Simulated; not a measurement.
# C4Li4TlHg, a composed functional: a self-consistent calculation at fixed positions

Program: an electronic-structure code (development build), plane waves with its own PAW datasets. The cell is a stack of two films. It was generated, and needn't be a real material.

## Input

Lengths are in Å, energies in eV and positions fractional. Keys for the starting density, mixing and convergence are left out.

```yaml
crystal:
  lattice:
    - [3.829356, -0.023604, -0.044955]
    - [-0.613455, 3.753411, 0.078165]
    - [-0.122792, 0.199204, 10.439888]
  atoms:
    - { symbol: C, position: [0.133442, 0.599307, 0.15822] }
    - { symbol: C, position: [0.448473, 0.290234, 0.459136] }
    - { symbol: C, position: [0.875536, 0.330809, 0.156905] }
    - { symbol: C, position: [0.184604, 0.037824, 0.455535] }
    - { symbol: Li, position: [0.349037, 0.126023, 0.224669] }
    - { symbol: Li, position: [0.65476, 0.840429, 0.5268] }
    - { symbol: Li, position: [0.66744, 0.78805, 0.080174] }
    - { symbol: Li, position: [0.97191, 0.515868, 0.381402] }
    - { symbol: Tl, position: [0.073151, 0.042328, 0.868728] }
    - { symbol: Hg, position: [0.546713, 0.535663, 0.709559] }
kpoints:
  mp_grid: { grid: [5, 5, 2], shift: [0.5, 0.5, 0.5] }
magnetization:
  spin_polarized: false
scf:
  occupations: { method: fermi_dirac, width: 0.0653 }
  lower_state_search: "off"
hamiltonian:
  pseudopotentials: { kind: paw }
  xc: { exchange: { rpbe: 0.37, pbe: 0.63 }, correlation: pbe }
basis:
  ecutwfc: 420
```

## Result

- Free energy: -27091.9499 eV per cell, -2709.1950 eV per atom (its zero depends on the PAW datasets)
- Energy extrapolated to zero smearing: -27091.9284 eV per cell
- Valence electrons: 61
- k-points at the start of the run: 25
- Spin: not polarised

Electrons near each atom are the smooth valence density's integral over a sphere (radii in Å: C 1.06, Li 1.40, Tl 1.40, Hg 1.40). The spheres may overlap, only waves up to 11 Å⁻¹ are summed, and the values aren't ionic charges.

| Atom | Electrons |
|---|---|
| C 1 | 4.15 |
| C 2 | 4.20 |
| C 3 | 4.14 |
| C 4 | 4.20 |
| Li 5 | 3.12 |
| Li 6 | 3.49 |
| Li 7 | 3.04 |
| Li 8 | 3.05 |
| Tl 9 | 11.25 |
| Hg 10 | 18.61 |

Long-wave Fourier components of the smooth valence density, as its integral over the cell times exp(-iG·r), in electrons:

| h k l | d, Å | Re | Im |
|---|---|---|---|
| 0 0 1 | 10.432 | -1.69 | 13.4 |
| 0 0 2 | 5.216 | -10.9 | -1.99 |
| 1 0 0 | 3.775 | -5.41 | -0.94 |
| 0 1 0 | 3.748 | -6.70 | -0.68 |
| 0 1 1 | 3.570 | 2.35 | -5.17 |
| 1 0 -1 | 3.569 | 13.7 | 9.61 |
| 1 0 1 | 3.531 | 7.20 | -11.3 |
| 0 1 -1 | 3.485 | 9.55 | 5.40 |
| 0 0 3 | 3.477 | -7.35 | -11.0 |
| 0 1 2 | 3.100 | 18.5 | 12.9 |
| 1 0 -2 | 3.083 | -0.03 | -13.6 |
| 1 0 2 | 3.034 | 14.7 | 10.3 |
| 0 1 -2 | 2.990 | 7.13 | -14.0 |
| 1 -1 0 | 2.914 | 17.4 | -4.17 |

This state isn't known to be the ground state.
